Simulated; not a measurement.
# Ba2B2Zn2, PBE with spin-orbit coupling: a self-consistent calculation at fixed positions

Program: an electronic-structure code (development build), plane waves with its own PAW datasets. The cell is a known structure type with other elements put in, at an estimated volume. It was generated, and needn't be a real material.

## Input

Lengths are in Å, energies in eV and positions fractional. Keys for the starting density, mixing and convergence are left out.

```yaml
crystal:
  lattice:
    - [2.118447, 3.669254, 0.0]
    - [-2.118447, 3.669254, 0.0]
    - [0.0, 0.0, 9.351684]
  atoms:
    - { symbol: Ba, position: [0.0, 0.0, 0.0] }
    - { symbol: Ba, position: [0.0, 0.0, 0.5] }
    - { symbol: B, position: [0.3333, 0.3334, 0.25] }
    - { symbol: B, position: [0.6666, 0.6667, 0.75] }
    - { symbol: Zn, position: [0.3333, 0.3334, 0.75] }
    - { symbol: Zn, position: [0.6666, 0.6667, 0.25] }
kpoints:
  mp_grid: { grid: [5, 5, 2], shift: [0.0, 0.0, 0.0] }
magnetization:
  noncollinear: true
  spin_orbit: true
scf:
  occupations: { method: gaussian, width: 0.0209 }
hamiltonian:
  pseudopotentials: { kind: paw_fr }
  xc: pbe
basis:
  ecutwfc: 420
```

## Result

- Free energy: -18856.1926 eV per cell, -3142.6988 eV per atom (its zero depends on the PAW datasets)
- Energy extrapolated to zero smearing: -18856.1916 eV per cell
- Valence electrons: 50
- k-points at the start of the run: 18
- Spin: spinor wavefunctions, with every site's spin moment under 0.01 μB

Electrons near each atom are the smooth valence density's integral over a sphere (radii in Å: Ba 1.40, B 1.15, Zn 1.40). The spheres may overlap, only waves up to 11 Å⁻¹ are summed, and the values aren't ionic charges.

| Atom | Electrons |
|---|---|
| Ba 1 | 7.34 |
| Ba 2 | 7.34 |
| B 3 | 2.30 |
| B 4 | 2.30 |
| Zn 5 | 11.17 |
| Zn 6 | 11.17 |

Long-wave Fourier components of the smooth valence density, as its integral over the cell times exp(-iG·r), in electrons:

| h k l | d, Å | Re | Im |
|---|---|---|---|
| 0 0 2 | 4.676 | -12.7 | 0.00 |
| 1 0 0 | 3.669 | -1.72 | 0.00 |
| 0 1 0 | 3.669 | -1.72 | 0.00 |
| 1 1 0 | 3.669 | -1.71 | 0.00 |
| 0 1 1 | 3.416 | 12.7 | 0.00 |
| 0 1 -1 | 3.416 | -12.7 | 0.00 |
| 1 0 1 | 3.416 | 12.7 | 0.00 |
| 1 0 -1 | 3.416 | -12.7 | 0.00 |
| 1 1 1 | 3.416 | -12.7 | 0.00 |
| 1 1 -1 | 3.416 | 12.7 | 0.00 |
| 0 1 2 | 2.887 | 15.8 | 0.00 |
| 0 1 -2 | 2.887 | 15.8 | 0.00 |
| 1 0 2 | 2.887 | 15.8 | 0.00 |
| 1 0 -2 | 2.887 | 15.8 | 0.00 |

A later search on this cell and these settings reached a state 2.2 meV per atom lower, so the state above isn't the ground state.
